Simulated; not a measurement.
# Ir2Li2Sn7Ge, r2SCAN: a self-consistent calculation at fixed positions

Program: an electronic-structure code (development build), plane waves with its own PAW datasets. The cell is a crystal's, with a point defect. It was generated, and needn't be a real material.

## Input

Lengths are in Å, energies in eV and positions fractional. Keys for the starting density, mixing and convergence are left out.

```yaml
crystal:
  lattice:
    - [0.05146, 6.427593, 0.11149]
    - [6.502113, 0.05146, 0.063864]
    - [3.221818, 3.143566, -5.478128]
  atoms:
    - { symbol: Ir, position: [0.208174, 0.29656, 0.531972] }
    - { symbol: Ir, position: [0.781627, 0.713659, 0.511979] }
    - { symbol: Li, position: [0.970274, 0.019825, 0.032407] }
    - { symbol: Li, position: [0.44241, 0.475909, 0.011207] }
    - { symbol: Sn, position: [0.72039, 0.494658, 0.257684] }
    - { symbol: Sn, position: [0.420283, 0.048183, 0.258458] }
    - { symbol: Ge, position: [0.005983, 0.204394, 0.311104] }
    - { symbol: Sn, position: [0.13896, 0.685561, 0.306024] }
    - { symbol: Sn, position: [0.803106, 0.318943, 0.706624] }
    - { symbol: Sn, position: [0.016586, 0.800691, 0.633512] }
    - { symbol: Sn, position: [0.44863, 0.980279, 0.824023] }
    - { symbol: Sn, position: [0.249109, 0.491011, 0.764393] }
kpoints:
  mp_grid: { grid: [3, 3, 3], shift: [0.0, 0.0, 0.0] }
magnetization:
  spin_polarized: false
scf:
  occupations: { method: tetrahedron }
  lower_state_search: "off"
hamiltonian:
  pseudopotentials: { kind: paw }
  xc: r2scan
basis:
  ecutwfc: 500
```

## Result

- Free energy: -70873.5089 eV per cell, -5906.1257 eV per atom (its zero depends on the PAW datasets)
- Valence electrons: 152
- k-points at the start of the run: 14
- Spin: not polarised

Electrons near each atom are the smooth valence density's integral over a sphere (radii in Å: Ir 1.40, Li 1.40, Sn 1.40, Ge 1.40). The spheres may overlap, only waves up to 11 Å⁻¹ are summed, and the values aren't ionic charges.

| Atom | Electrons |
|---|---|
| Ir 1 | 16.33 |
| Ir 2 | 16.81 |
| Li 3 | 2.83 |
| Li 4 | 3.06 |
| Sn 5 | 12.26 |
| Sn 6 | 12.43 |
| Ge 7 | 13.12 |
| Sn 8 | 13.21 |
| Sn 9 | 12.88 |
| Sn 10 | 13.04 |
| Sn 11 | 12.29 |
| Sn 12 | 12.46 |

Long-wave Fourier components of the smooth valence density, as its integral over the cell times exp(-iG·r), in electrons:

| h k l | d, Å | Re | Im |
|---|---|---|---|
| 0 1 0 | 5.660 | -10.5 | -4.11 |
| 1 0 0 | 5.648 | 18.6 | -9.31 |
| 0 1 1 | 5.566 | 8.75 | -7.25 |
| 0 0 1 | 5.562 | -38.1 | -0.41 |
| 1 0 1 | 5.482 | -22.6 | -5.71 |
| 1 1 1 | 4.605 | -1.54 | -4.78 |
| 1 -1 0 | 4.535 | -2.67 | -10.6 |
| 1 1 0 | 3.616 | -18.4 | -4.33 |
| 1 -1 -1 | 3.533 | -7.25 | 6.75 |
| 1 -1 1 | 3.496 | -26.4 | 1.46 |
| 1 1 2 | 3.482 | -7.32 | 5.82 |
| 1 0 -1 | 3.260 | -23.4 | 0.93 |
| 0 2 1 | 3.250 | 8.08 | -0.50 |
| 0 1 -1 | 3.248 | 10.0 | -0.34 |

This state isn't known to be the ground state.
